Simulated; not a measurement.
# Ce2S2, PBE: a self-consistent calculation at fixed positions

Program: an electronic-structure code (development build), plane waves with its own PAW datasets. The cell is strained, with displaced atoms. It was generated, and needn't be a real material.

## Input

Lengths are in Å, energies in eV and positions fractional. Keys for the starting density, mixing and convergence are left out.

```yaml
crystal:
  lattice:
    - [-2.963741, 5.882925, 2.954199]
    - [2.949215, -0.005227, 2.950127]
    - [2.951271, 2.938869, -0.007283]
  atoms:
    - { symbol: Ce, position: [0.038739, 0.999996, 0.056954] }
    - { symbol: Ce, position: [0.494095, 0.43045, 0.103703] }
    - { symbol: S, position: [0.240732, 0.856208, 0.465333] }
    - { symbol: S, position: [0.708905, 0.180905, 0.515416] }
kpoints:
  mp_grid: { grid: [3, 5, 5], shift: [0.0, 0.5, 0.5] }
magnetization:
  spin_polarized: false
scf:
  occupations: { method: fermi_dirac }
  lower_state_search: "off"
hamiltonian:
  pseudopotentials: { kind: paw }
  xc: pbe
basis:
  ecutwfc: 420
```

## Result

- Free energy: -14961.1537 eV per cell, -3740.2884 eV per atom (its zero depends on the PAW datasets)
- Energy extrapolated to zero smearing: -14960.9416 eV per cell
- Valence electrons: 36
- k-points at the start of the run: 38
- Spin: not polarised

Electrons near each atom are the smooth valence density's integral over a sphere (radii in Å: Ce 1.40, S 1.32). The spheres may overlap, only waves up to 11 Å⁻¹ are summed, and the values aren't ionic charges.

| Atom | Electrons |
|---|---|
| Ce 1 | 9.46 |
| Ce 2 | 9.51 |
| S 3 | 5.66 |
| S 4 | 5.44 |

Long-wave Fourier components of the smooth valence density, as its integral over the cell times exp(-iG·r), in electrons:

| h k l | d, Å | Re | Im |
|---|---|---|---|
| 1 0 0 | 6.820 | -1.32 | -2.91 |
| 0 1 0 | 3.561 | 4.15 | -3.02 |
| 0 1 1 | 3.556 | -2.92 | -0.64 |
| 1 0 1 | 3.551 | -0.37 | -0.06 |
| 0 0 1 | 3.410 | 3.26 | -5.83 |
| 2 0 0 | 3.410 | 4.43 | -4.26 |
| 1 -1 0 | 3.407 | 4.97 | -5.18 |
| 1 1 1 | 3.399 | 4.40 | -4.76 |
| 1 1 0 | 2.955 | 12.4 | 1.14 |
| 1 -1 -1 | 2.954 | 13.7 | 2.68 |
| 2 0 1 | 2.942 | 11.3 | -3.78 |
| 1 0 -1 | 2.715 | 2.03 | -1.90 |
| 2 -1 0 | 2.707 | -1.61 | -1.07 |
| 2 1 1 | 2.701 | 1.14 | -1.69 |

This state isn't known to be the ground state.
